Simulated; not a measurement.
# Ag3Bi, a composed functional: a self-consistent calculation at fixed positions

Program: an electronic-structure code (development build), plane waves with its own PAW datasets. The cell is a known structure type with other elements put in, at an estimated volume. It was generated, and needn't be a real material.

## Input

Lengths are in Å, energies in eV and positions fractional. Keys for the starting density, mixing and convergence are left out.

```yaml
crystal:
  lattice:
    - [4.171808, 0.0, 0.0]
    - [0.0, 4.171808, 0.0]
    - [0.0, 0.0, 4.171808]
  atoms:
    - { symbol: Ag, position: [0.0, 0.5, 0.5] }
    - { symbol: Ag, position: [0.5, 0.0, 0.5] }
    - { symbol: Ag, position: [0.5, 0.5, 0.0] }
    - { symbol: Bi, position: [0.0, 0.0, 0.0] }
kpoints:
  mp_grid: { grid: [3, 3, 3], shift: [0, 0, 0] }
magnetization:
  spin_polarized: false
scf:
  occupations: { method: fermi_dirac, width: 0.0379 }
hamiltonian:
  pseudopotentials: { kind: paw }
  xc:
    exchange: pbe
    correlation: pbe
    exx: [{ coeff: 0.236, omega: 0.599 }, { coeff: 0.108 }]
basis:
  ecutwfc: 420
```

## Result

The hybrid ran on the mesh above. Its free energy and density were then corrected to a 4×4×4 mesh, by adding the change that a PBE run showed between the two meshes.

- Free energy: -35177.8498 eV per cell, -8794.4624 eV per atom (its zero depends on the PAW datasets)
- Valence electrons: 72
- k-points at the start of the run: 4
- Spin: not polarised

Electrons near each atom are the smooth valence density's integral over a sphere (radii in Å: Ag 1.40, Bi 1.40). The spheres may overlap, only waves up to 11 Å⁻¹ are summed, and the values aren't ionic charges.

| Atom | Electrons |
|---|---|
| Ag 1 | 18.17 |
| Ag 2 | 18.17 |
| Ag 3 | 18.17 |
| Bi 4 | 12.99 |

Long-wave Fourier components of the smooth valence density, as its integral over the cell times exp(-iG·r), in electrons:

| h k l | d, Å | Re | Im |
|---|---|---|---|
| 0 0 1 | 4.172 | -4.78 | 0.00 |
| 0 1 0 | 4.172 | -4.78 | 0.00 |
| 1 0 0 | 4.172 | -4.78 | 0.00 |
| 0 1 1 | 2.950 | -4.71 | 0.00 |
| 0 1 -1 | 2.950 | -4.71 | 0.00 |
| 1 0 1 | 2.950 | -4.71 | 0.00 |
| 1 0 -1 | 2.950 | -4.71 | 0.00 |
| 1 1 0 | 2.950 | -4.71 | 0.00 |
| 1 -1 0 | 2.950 | -4.71 | 0.00 |
| 1 1 1 | 2.409 | 37.3 | 0.00 |
| 1 1 -1 | 2.409 | 37.3 | 0.00 |
| 1 -1 1 | 2.409 | 37.3 | 0.00 |
| 1 -1 -1 | 2.409 | 37.3 | 0.00 |
| 0 0 2 | 2.086 | 31.3 | 0.00 |

This state isn't known to be the ground state.
